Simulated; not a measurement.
# Cu2O4Cs2, a composed functional: a self-consistent calculation at fixed positions

Program: an electronic-structure code (development build), plane waves with its own PAW datasets. The cell matches entry 1527507 of the Crystallography Open Database, at 1.046 times its volume per atom.

## Input

Lengths are in Å, energies in eV and positions fractional. Keys for the starting density, mixing and convergence are left out.

```yaml
crystal:
  lattice:
    - [2.64896101, 6.18598366, 0.0]
    - [2.64896101, -6.18598366, 0.0]
    - [0.0, 0.0, -5.51105681]
  atoms:
    - { symbol: Cu, position: [0.0, 0.0, 0.75] }
    - { symbol: Cu, position: [0.0, 0.0, 0.25] }
    - { symbol: O, position: [0.103, 0.897, 0.0] }
    - { symbol: O, position: [0.897, 0.103, 0.5] }
    - { symbol: O, position: [0.897, 0.103, 0.0] }
    - { symbol: O, position: [0.103, 0.897, 0.5] }
    - { symbol: Cs, position: [0.319, 0.681, 0.75] }
    - { symbol: Cs, position: [0.681, 0.319, 0.25] }
kpoints:
  mp_grid: { grid: [4, 4, 3], shift: [0.0, 0.0, 0.0] }
magnetization:
  spin_polarized: false
scf:
  occupations: { method: fermi_dirac }
  lower_state_search: "off"
hamiltonian:
  pseudopotentials: { kind: paw }
  xc:
    exchange: { pbe: { weight: 1.0, kappa: 0.849, mu: 0.1269 } }
    correlation: lyp
basis:
  ecutwfc: 420
```

## Result

- Free energy: -26561.2649 eV per cell, -3320.1581 eV per atom (its zero depends on the PAW datasets)
- Energy extrapolated to zero smearing: -26561.2593 eV per cell
- Valence electrons: 80
- k-points at the start of the run: 14
- Spin: not polarised

Electrons near each atom are the smooth valence density's integral over a sphere (radii in Å: Cu 1.40, O 0.95, Cs 1.40). The spheres may overlap, only waves up to 11 Å⁻¹ are summed, and the values aren't ionic charges.

| Atom | Electrons |
|---|---|
| Cu 1 | 19.52 |
| Cu 2 | 19.52 |
| O 3 | 5.56 |
| O 4 | 5.56 |
| O 5 | 5.56 |
| O 6 | 5.56 |
| Cs 7 | 6.69 |
| Cs 8 | 6.69 |

Long-wave Fourier components of the smooth valence density, as its integral over the cell times exp(-iG·r), in electrons:

| h k l | d, Å | Re | Im |
|---|---|---|---|
| 1 -1 0 | 6.186 | 32.6 | 0.00 |
| 0 1 0 | 4.870 | 46.3 | 0.00 |
| 1 0 0 | 4.870 | 46.3 | 0.00 |
| 1 -1 1 | 4.115 | -7.44 | 0.00 |
| 1 -1 -1 | 4.115 | 7.44 | 0.00 |
| 0 1 1 | 3.649 | -7.62 | 0.00 |
| 0 1 -1 | 3.649 | 7.62 | 0.00 |
| 1 0 1 | 3.649 | 7.62 | 0.00 |
| 1 0 -1 | 3.649 | -7.62 | 0.00 |
| 1 -2 0 | 3.254 | 29.6 | 0.00 |
| 2 -1 0 | 3.254 | 29.6 | 0.00 |
| 2 -2 0 | 3.093 | 12.3 | 0.00 |
| 1 -2 1 | 2.802 | -1.37 | 0.00 |
| 1 -2 -1 | 2.802 | 1.37 | 0.00 |

This state isn't known to be the ground state.
